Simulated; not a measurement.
# Dy2As4Cu2, PBE: a self-consistent calculation at fixed positions

Program: an electronic-structure code (development build), plane waves with its own PAW datasets. The cell is strained, with displaced atoms. It was generated, and needn't be a real material.

## Input

Lengths are in Å, energies in eV and positions fractional. Keys for the starting density, mixing and convergence are left out.

```yaml
crystal:
  lattice:
    - [3.889694, 0.015528, 0.039246]
    - [0.015528, 3.818149, 0.021626]
    - [0.099498, 0.054828, 9.834008]
  atoms:
    - { symbol: Dy, position: [0.243897, 0.229526, 0.257957] }
    - { symbol: Dy, position: [0.790248, 0.774444, 0.759152] }
    - { symbol: As, position: [0.729087, 0.227684, 0.988689] }
    - { symbol: As, position: [0.229441, 0.752035, 0.989113] }
    - { symbol: As, position: [0.779729, 0.723432, 0.338342] }
    - { symbol: As, position: [0.272968, 0.193853, 0.669169] }
    - { symbol: Cu, position: [0.785779, 0.15128, 0.515818] }
    - { symbol: Cu, position: [0.222727, 0.843904, 0.528988] }
kpoints:
  mp_grid: { grid: [5, 5, 2], shift: [0.5, 0.0, 0.5] }
magnetization:
  spin_polarized: false
scf:
  occupations: { method: fermi_dirac }
  lower_state_search: "off"
hamiltonian:
  pseudopotentials: { kind: paw }
  xc: pbe
basis:
  ecutwfc: 420
```

## Result

- Free energy: -53881.5485 eV per cell, -6735.1936 eV per atom (its zero depends on the PAW datasets)
- Energy extrapolated to zero smearing: -53880.8255 eV per cell
- Valence electrons: 138
- k-points at the start of the run: 25
- Spin: not polarised

Electrons near each atom are the smooth valence density's integral over a sphere (radii in Å: Dy 1.40, As 1.40, Cu 1.40). The spheres may overlap, only waves up to 11 Å⁻¹ are summed, and the values aren't ionic charges.

| Atom | Electrons |
|---|---|
| Dy 1 | 17.97 |
| Dy 2 | 18.13 |
| As 3 | 14.03 |
| As 4 | 14.03 |
| As 5 | 14.27 |
| As 6 | 14.89 |
| Cu 7 | 19.12 |
| Cu 8 | 19.53 |

Long-wave Fourier components of the smooth valence density, as its integral over the cell times exp(-iG·r), in electrons:

| h k l | d, Å | Re | Im |
|---|---|---|---|
| 0 0 1 | 9.832 | -22.3 | 7.52 |
| 0 0 2 | 4.916 | 12.7 | -1.79 |
| 1 0 0 | 3.889 | 11.1 | -0.66 |
| 0 1 0 | 3.818 | 26.2 | 0.94 |
| 1 0 1 | 3.642 | -13.9 | 1.74 |
| 1 0 -1 | 3.592 | 1.28 | 0.42 |
| 0 1 1 | 3.572 | -27.3 | 8.78 |
| 0 1 -1 | 3.546 | -6.32 | -7.12 |
| 0 0 3 | 3.277 | 14.3 | 15.2 |
| 1 0 2 | 3.080 | -18.4 | 3.66 |
| 0 1 2 | 3.032 | -2.38 | -8.13 |
| 1 0 -2 | 3.021 | 21.7 | -0.01 |
| 0 1 -2 | 2.999 | 27.8 | 8.86 |
| 1 1 0 | 2.735 | 2.93 | 4.28 |

This state isn't known to be the ground state.
